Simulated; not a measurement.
# CdPr, PBE0: a self-consistent calculation at fixed positions

Program: an electronic-structure code (development build), plane waves with its own PAW datasets. The cell matches entry 9008812 of the Crystallography Open Database, at 0.962 times its volume per atom.

## Input

Lengths are in Å, energies in eV and positions fractional. Keys for the starting density, mixing and convergence are left out.

```yaml
crystal:
  lattice:
    - [3.77096671, 0.0, 0.0]
    - [0.0, 3.77096671, 0.0]
    - [0.0, 0.0, 3.77096671]
  atoms:
    - { symbol: Cd, position: [0.0, 0.0, 0.0], spin: 0.0 }
    - { symbol: Pr, position: [0.5, 0.5, 0.5], spin: 2.0 }
kpoints:
  mp_grid: { grid: [3, 3, 3], shift: [0, 0, 0] }
magnetization:
  spin_polarized: true
scf:
  occupations: { method: fermi_dirac }
hamiltonian:
  pseudopotentials: { kind: paw }
  xc: pbe0
basis:
  ecutwfc: 420
```

## Result

The hybrid ran on the mesh above. Its free energy and density were then corrected to a 5×5×5 mesh, by adding the change that a PBE run showed between the two meshes.

- Free energy: -15194.5640 eV per cell, -7597.2820 eV per atom (its zero depends on the PAW datasets)
- Valence electrons: 33
- Spin: collinear
- Total spin moment of the cell: about 2.8 μB

Electrons near each atom are the smooth valence density's integral over a sphere (radii in Å: Cd 1.40, Pr 1.40). The spheres may overlap, only waves up to 11 Å⁻¹ are summed, and the values aren't ionic charges. The spin moments are the program's own, from other spheres that don't overlap.

| Atom | Electrons | Spin moment, μB |
|---|---|---|
| Cd 1 | 18.86 | 0.02 |
| Pr 2 | 10.39 | 2.20 |

Long-wave Fourier components of the smooth valence density, as its integral over the cell times exp(-iG·r), in electrons:

| h k l | d, Å | Re | Im |
|---|---|---|---|
| 0 0 1 | 3.771 | 8.09 | 0.00 |
| 0 1 0 | 3.771 | 8.09 | 0.00 |
| 1 0 0 | 3.771 | 8.09 | 0.00 |
| 0 1 1 | 2.667 | 16.9 | 0.00 |
| 0 1 -1 | 2.667 | 16.9 | 0.00 |
| 1 0 1 | 2.667 | 16.9 | 0.00 |
| 1 0 -1 | 2.667 | 16.9 | 0.00 |
| 1 1 0 | 2.667 | 16.9 | 0.00 |
| 1 -1 0 | 2.667 | 16.9 | 0.00 |
| 1 1 1 | 2.177 | 7.01 | 0.00 |
| 1 1 -1 | 2.177 | 7.03 | 0.00 |
| 1 -1 1 | 2.177 | 7.04 | 0.00 |
| 1 -1 -1 | 2.177 | 7.04 | 0.00 |
| 0 0 2 | 1.885 | 10.6 | 0.00 |

A later search on this cell and these settings reached a state 1.0 meV per atom lower, so the state above isn't the ground state. A hybrid can settle in a wrong state on a partly filled d or f shell, so these values are doubtful.
